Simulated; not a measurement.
# F6BaPb, PBE: a self-consistent calculation at fixed positions

Program: an electronic-structure code (development build), plane waves with its own PAW datasets. The cell is strained, with displaced atoms. It was generated, and needn't be a real material.

## Input

Lengths are in Å, energies in eV and positions fractional. Keys for the starting density, mixing and convergence are left out.

```yaml
crystal:
  lattice:
    - [4.934886, 0.049764, -0.040602]
    - [-0.537465, 4.856145, 0.008355]
    - [-0.633489, -0.658685, 4.946119]
  atoms:
    - { symbol: F, position: [0.279172, 0.292551, 0.900429] }
    - { symbol: F, position: [0.84889, 0.259248, 0.238207] }
    - { symbol: F, position: [0.259348, 0.839883, 0.266966] }
    - { symbol: F, position: [0.725031, 0.727884, 0.15098] }
    - { symbol: F, position: [0.712508, 0.142116, 0.752778] }
    - { symbol: F, position: [0.134373, 0.718696, 0.746063] }
    - { symbol: Ba, position: [0.529893, 0.491052, 0.497771] }
    - { symbol: Pb, position: [0.991179, 0.996071, 0.005995] }
kpoints:
  mp_grid: { grid: [4, 4, 4], shift: [0.5, 0.0, 0.5] }
magnetization:
  spin_polarized: false
scf:
  occupations: { method: fermi_dirac }
  lower_state_search: "off"
hamiltonian:
  pseudopotentials: { kind: paw }
  xc: pbe
basis:
  ecutwfc: 420
```

## Result

- Free energy: -22708.8087 eV per cell, -2838.6011 eV per atom (its zero depends on the PAW datasets)
- Energy extrapolated to zero smearing: -22708.8087 eV per cell
- Valence electrons: 66
- k-points at the start of the run: 32
- Spin: not polarised

Electrons near each atom are the smooth valence density's integral over a sphere (radii in Å: F 0.96, Ba 1.40, Pb 1.40). The spheres may overlap, only waves up to 11 Å⁻¹ are summed, and the values aren't ionic charges.

| Atom | Electrons |
|---|---|
| F 1 | 6.70 |
| F 2 | 6.81 |
| F 3 | 6.74 |
| F 4 | 6.75 |
| F 5 | 6.76 |
| F 6 | 6.72 |
| Ba 7 | 7.39 |
| Pb 8 | 12.72 |

Long-wave Fourier components of the smooth valence density, as the integral over the cell of the density times exp(-iG·r), in electrons:

| h k l | d, Å | Re | Im |
|---|---|---|---|
| 0 0 1 | 4.941 | 12.9 | -1.90 |
| 1 0 0 | 4.856 | 8.16 | 1.98 |
| 0 1 0 | 4.820 | 7.37 | 0.41 |
| 1 0 -1 | 3.753 | 6.33 | 0.12 |
| 0 1 -1 | 3.699 | 5.23 | -1.21 |
| 1 -1 0 | 3.641 | 4.20 | -0.44 |
| 0 1 1 | 3.246 | 15.8 | -2.64 |
| 1 1 0 | 3.236 | 17.2 | 3.10 |
| 1 0 1 | 3.232 | 16.2 | -1.08 |
| 1 1 -1 | 2.973 | 14.6 | 3.05 |
| 1 -1 -1 | 2.950 | 11.3 | 3.92 |
| 1 -1 1 | 2.913 | 12.2 | 0.22 |
| 1 1 1 | 2.502 | -18.8 | 0.90 |
| 0 0 2 | 2.471 | -11.0 | -0.18 |

This state isn't known to be the ground state.
